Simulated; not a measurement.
# LiIrS6, r2SCAN: a self-consistent calculation at fixed positions

Program: an electronic-structure code (development build), plane waves with its own PAW datasets. The cell is disordered. It was generated, and needn't be a real material.

## Input

Lengths are in Å, energies in eV and positions fractional. Keys for the starting density, mixing and convergence are left out.

```yaml
crystal:
  lattice:
    - [5.534713, -0.99031, -1.16143]
    - [0.911115, 5.40353, 0.374287]
    - [-0.360133, -1.537937, 6.190455]
  atoms:
    - { symbol: Li, position: [0.608889, 0.351632, 0.415422] }
    - { symbol: Ir, position: [0.090297, 0.100993, 0.329585] }
    - { symbol: S, position: [0.615059, 0.819858, 0.260484] }
    - { symbol: S, position: [0.453501, 0.97486, 0.703612] }
    - { symbol: S, position: [0.185986, 0.557255, 0.161412] }
    - { symbol: S, position: [0.97219, 0.215868, 0.783592] }
    - { symbol: S, position: [0.836064, 0.769247, 0.910425] }
    - { symbol: S, position: [0.039859, 0.672812, 0.555915] }
kpoints:
  mp_grid: { grid: [3, 4, 3], shift: [0.0, 0.0, 0.5] }
magnetization:
  spin_polarized: false
scf:
  occupations: { method: fermi_dirac }
  lower_state_search: "off"
hamiltonian:
  pseudopotentials: { kind: paw }
  xc: r2scan
basis:
  ecutwfc: 500
```

## Result

- Free energy: -17580.1939 eV per cell, -2197.5242 eV per atom (its zero depends on the PAW datasets)
- Energy extrapolated to zero smearing: -17580.0638 eV per cell
- Valence electrons: 56
- k-points at the start of the run: 19
- Spin: not polarised

Electrons near each atom are the smooth valence density's integral over a sphere (radii in Å: Li 1.40, Ir 1.40, S 1.32). The spheres may overlap, only waves up to 11 Å⁻¹ are summed, and the values aren't ionic charges.

| Atom | Electrons |
|---|---|
| Li 1 | 2.30 |
| Ir 2 | 15.33 |
| S 3 | 4.90 |
| S 4 | 4.85 |
| S 5 | 4.90 |
| S 6 | 4.85 |
| S 7 | 4.85 |
| S 8 | 4.86 |

Long-wave Fourier components of the smooth valence density, as its integral over the cell times exp(-iG·r), in electrons:

| h k l | d, Å | Re | Im |
|---|---|---|---|
| 0 0 1 | 6.135 | -7.74 | -9.44 |
| 1 0 0 | 5.603 | 15.5 | -5.12 |
| 0 1 0 | 5.392 | 11.7 | 0.26 |
| 1 0 -1 | 4.672 | 4.25 | 9.05 |
| 0 1 -1 | 4.494 | -2.04 | 7.57 |
| 1 -1 0 | 4.015 | 8.07 | 4.02 |
| 1 1 0 | 3.767 | -2.50 | -7.85 |
| 1 0 1 | 3.752 | -8.81 | -0.57 |
| 0 1 1 | 3.716 | -7.21 | 1.39 |
| 1 1 -1 | 3.702 | 1.76 | 9.87 |
| 1 -1 -1 | 3.382 | -4.54 | 14.6 |
| 1 -1 1 | 3.338 | 2.03 | -6.67 |
| 0 0 2 | 3.067 | -9.74 | 8.52 |
| 1 0 -2 | 2.976 | -0.05 | -3.16 |

This state isn't known to be the ground state.
